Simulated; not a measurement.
# SnCoS4Cu2, r2SCAN +U: a self-consistent calculation at fixed positions

Program: an electronic-structure code (development build), plane waves with its own PAW datasets. The cell is strained, with displaced atoms. It was generated, and needn't be a real material.

## Input

Lengths are in Å, energies in eV and positions fractional. Keys for the starting density, mixing and convergence are left out.

```yaml
crystal:
  lattice:
    - [-0.046427, 5.309502, 0.037425]
    - [5.19737, -0.046427, 0.024871]
    - [2.550605, 2.594121, -5.30376]
  atoms:
    - { symbol: Sn, position: [0.461797, 0.493394, 0.059609], spin: 0.6 }
    - { symbol: Co, position: [0.023282, 0.05162, 0.978069], spin: -3.17 }
    - { symbol: S, position: [0.369635, 0.385067, 0.718211], spin: 0.6 }
    - { symbol: S, position: [0.630104, 0.102991, 0.223704], spin: 0.6 }
    - { symbol: S, position: [0.891683, 0.88559, 0.760137], spin: 0.6 }
    - { symbol: S, position: [0.139034, 0.676076, 0.198477], spin: 0.6 }
    - { symbol: Cu, position: [0.751502, 0.270004, 0.467834], spin: -0.67 }
    - { symbol: Cu, position: [0.248089, 0.770154, 0.470267], spin: -0.67 }
kpoints:
  mp_grid: { grid: [4, 4, 4], shift: [0.0, 0.5, 0.0] }
magnetization:
  spin_polarized: true
scf:
  occupations: { method: fermi_dirac }
  lower_state_search: "off"
hamiltonian:
  pseudopotentials: { kind: paw }
  xc: r2scan
  hubbard:
    projectors: all-electron-ortho-atomic
    sites:
      - { species: Co, l: d, u_eff: 5.68 }
      - { species: Cu, l: d, u_eff: 4.51 }
basis:
  ecutwfc: 500
```

## Result

- Free energy: -28054.5340 eV per cell, -3506.8168 eV per atom (its zero depends on the PAW datasets)
- Valence electrons: 93
- Spin: collinear
- Total spin moment of the cell: about -3.0 μB

Electrons near each atom are the smooth valence density's integral over a sphere (radii in Å: Sn 1.40, Co 1.39, S 1.32, Cu 1.40). The spheres may overlap, only waves up to 11 Å⁻¹ are summed, and the values aren't ionic charges. The spin moments are the program's own, from other spheres that don't overlap.

| Atom | Electrons | Spin moment, μB |
|---|---|---|
| Sn 1 | 12.66 | -0.01 |
| Co 2 | 17.00 | -2.40 |
| S 3 | 5.58 | -0.04 |
| S 4 | 5.71 | -0.03 |
| S 5 | 5.49 | -0.05 |
| S 6 | 5.91 | -0.03 |
| Cu 7 | 18.61 | -0.02 |
| Cu 8 | 18.93 | -0.03 |

Long-wave Fourier components of the smooth valence density, as the integral over the cell of the density times exp(-iG·r), in electrons:

| h k l | d, Å | Re | Im |
|---|---|---|---|
| 0 0 1 | 5.334 | -6.85 | -8.32 |
| 1 0 0 | 4.780 | 4.68 | -5.29 |
| 1 0 1 | 4.726 | 5.52 | 2.30 |
| 0 1 0 | 4.690 | 4.75 | -3.86 |
| 0 1 1 | 4.654 | 5.88 | 0.81 |
| 1 -1 0 | 3.747 | -8.81 | 0.24 |
| 1 1 1 | 3.681 | -9.45 | -6.67 |
| 1 -1 -1 | 3.071 | 47.6 | -7.96 |
| 1 -1 1 | 3.062 | 46.1 | 22.3 |
| 1 1 0 | 3.054 | 49.7 | 3.58 |
| 1 1 2 | 3.006 | 49.6 | -8.42 |
| 1 0 -1 | 2.974 | 5.40 | -8.35 |
| 0 1 -1 | 2.948 | 3.83 | -7.04 |
| 1 0 2 | 2.935 | 3.68 | 5.93 |

This state isn't known to be the ground state.
